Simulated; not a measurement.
# La2I4, PBE: a self-consistent calculation at fixed positions

Program: an electronic-structure code (development build), plane waves with its own PAW datasets. The cell is strained, with displaced atoms. It was generated, and needn't be a real material.

## Input

Lengths are in Å, energies in eV and positions fractional. Keys for the starting density, mixing and convergence are left out.

```yaml
crystal:
  lattice:
    - [0.127788, 7.842328, 0.030906]
    - [3.917922, 0.063894, 0.108514]
    - [1.797647, 1.965007, -6.941524]
  atoms:
    - { symbol: La, position: [0.030677, 0.036224, 0.99674] }
    - { symbol: La, position: [0.535276, 0.047867, 0.009548] }
    - { symbol: I, position: [0.195556, 0.424469, 0.212383] }
    - { symbol: I, position: [0.745782, 0.410274, 0.271241] }
    - { symbol: I, position: [0.280795, 0.595846, 0.764382] }
    - { symbol: I, position: [0.854273, 0.666103, 0.696021] }
kpoints:
  mp_grid: { grid: [3, 5, 3], shift: [0.5, 0.0, 0.5] }
magnetization:
  spin_polarized: false
scf:
  occupations: { method: fermi_dirac, width: 0.0123 }
  lower_state_search: "off"
hamiltonian:
  pseudopotentials: { kind: paw }
  xc: pbe
basis:
  ecutwfc: 420
```

## Result

- Free energy: -42558.4949 eV per cell, -7093.0825 eV per atom (its zero depends on the PAW datasets)
- Energy extrapolated to zero smearing: -42558.4940 eV per cell
- Valence electrons: 90
- k-points at the start of the run: 23
- Spin: not polarised

Electrons near each atom are the smooth valence density's integral over a sphere (radii in Å: La 1.40, I 1.40). The spheres may overlap, only waves up to 11 Å⁻¹ are summed, and the values aren't ionic charges.

| Atom | Electrons |
|---|---|
| La 1 | 8.40 |
| La 2 | 8.19 |
| I 3 | 15.26 |
| I 4 | 15.16 |
| I 5 | 15.25 |
| I 6 | 15.11 |

Long-wave Fourier components of the smooth valence density, as its integral over the cell times exp(-iG·r), in electrons:

| h k l | d, Å | Re | Im |
|---|---|---|---|
| 1 0 0 | 7.561 | 11.4 | -1.79 |
| 0 0 1 | 6.995 | 15.5 | -0.67 |
| 1 0 1 | 5.982 | 2.71 | -8.28 |
| 1 0 -1 | 4.569 | -5.88 | -10.9 |
| 0 1 0 | 3.822 | -26.3 | 2.37 |
| 2 0 0 | 3.781 | -25.5 | 3.44 |
| 2 0 1 | 3.768 | -14.1 | -2.85 |
| 0 1 1 | 3.715 | -17.7 | -1.45 |
| 1 0 2 | 3.552 | -6.40 | -3.24 |
| 0 0 2 | 3.498 | -30.9 | -7.76 |
| 1 1 1 | 3.495 | -8.85 | 3.27 |
| 1 -1 0 | 3.449 | -4.27 | 1.18 |
| 1 1 0 | 3.375 | -4.69 | 7.95 |
| 1 -1 -1 | 3.193 | -1.28 | 3.64 |

This state isn't known to be the ground state.
